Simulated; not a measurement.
# Ga3Zn3Ce3, PBE: a self-consistent calculation at fixed positions

Program: an electronic-structure code (development build), plane waves with its own PAW datasets. The cell is a known structure type with other elements put in, then strained and with its atoms displaced. It was generated, and needn't be a real material.

## Input

Lengths are in Å, energies in eV and positions fractional. Keys for the starting density, mixing and convergence are left out.

```yaml
crystal:
  lattice:
    - [3.773586, 6.536094, -5.7e-05]
    - [-3.7736, 6.536102, -2.9e-05]
    - [-1.7e-05, -3.0e-05, 4.560187]
  atoms:
    - { symbol: Ga, position: [0.999526, 0.98966, 0.007732] }
    - { symbol: Ga, position: [0.337369, 0.337963, 0.492397] }
    - { symbol: Ga, position: [0.657416, 0.656523, 0.517213] }
    - { symbol: Zn, position: [0.751149, 0.237176, 0.504264] }
    - { symbol: Zn, position: [0.248732, 0.005072, 0.494358] }
    - { symbol: Zn, position: [0.00332, 0.757108, 0.486856] }
    - { symbol: Ce, position: [0.428555, 0.566744, 0.013176] }
    - { symbol: Ce, position: [0.576229, 0.997351, 0.010582] }
    - { symbol: Ce, position: [0.00576, 0.417556, 0.998398] }
kpoints:
  mp_grid: { grid: [3, 3, 4], shift: [0.0, 0.0, 0.5] }
magnetization:
  spin_polarized: false
scf:
  occupations: { method: fermi_dirac }
  lower_state_search: "off"
hamiltonian:
  pseudopotentials: { kind: paw }
  xc: pbe
basis:
  ecutwfc: 420
```

## Result

- Free energy: -41036.0660 eV per cell, -4559.5629 eV per atom (its zero depends on the PAW datasets)
- Energy extrapolated to zero smearing: -41035.6602 eV per cell
- Valence electrons: 111
- k-points at the start of the run: 18
- Spin: not polarised

Electrons near each atom are the smooth valence density's integral over a sphere (radii in Å: Ga 1.40, Zn 1.40, Ce 1.40). The spheres may overlap, only waves up to 11 Å⁻¹ are summed, and the values aren't ionic charges.

| Atom | Electrons |
|---|---|
| Ga 1 | 11.88 |
| Ga 2 | 11.99 |
| Ga 3 | 11.96 |
| Zn 4 | 11.04 |
| Zn 5 | 11.03 |
| Zn 6 | 11.03 |
| Ce 7 | 9.31 |
| Ce 8 | 9.27 |
| Ce 9 | 9.27 |

Long-wave Fourier components of the smooth valence density, as its integral over the cell times exp(-iG·r), in electrons:

| h k l | d, Å | Re | Im |
|---|---|---|---|
| 1 1 0 | 6.536 | 5.77 | 1.37 |
| 0 1 0 | 6.536 | 3.88 | -0.46 |
| 1 0 0 | 6.536 | 2.72 | -0.49 |
| 0 0 1 | 4.560 | -18.4 | -1.87 |
| 1 2 0 | 3.774 | 13.8 | -4.95 |
| 2 1 0 | 3.774 | 13.7 | 10.0 |
| 1 -1 0 | 3.774 | 15.1 | -7.59 |
| 1 1 -1 | 3.740 | 1.86 | 1.05 |
| 1 0 -1 | 3.740 | 8.53 | 1.09 |
| 0 1 -1 | 3.740 | 5.63 | 1.92 |
| 0 1 1 | 3.740 | 5.55 | -0.46 |
| 1 1 1 | 3.740 | 6.14 | -0.34 |
| 1 0 1 | 3.740 | 4.58 | -0.33 |
| 2 2 0 | 3.268 | -0.53 | 3.74 |

This state isn't known to be the ground state.
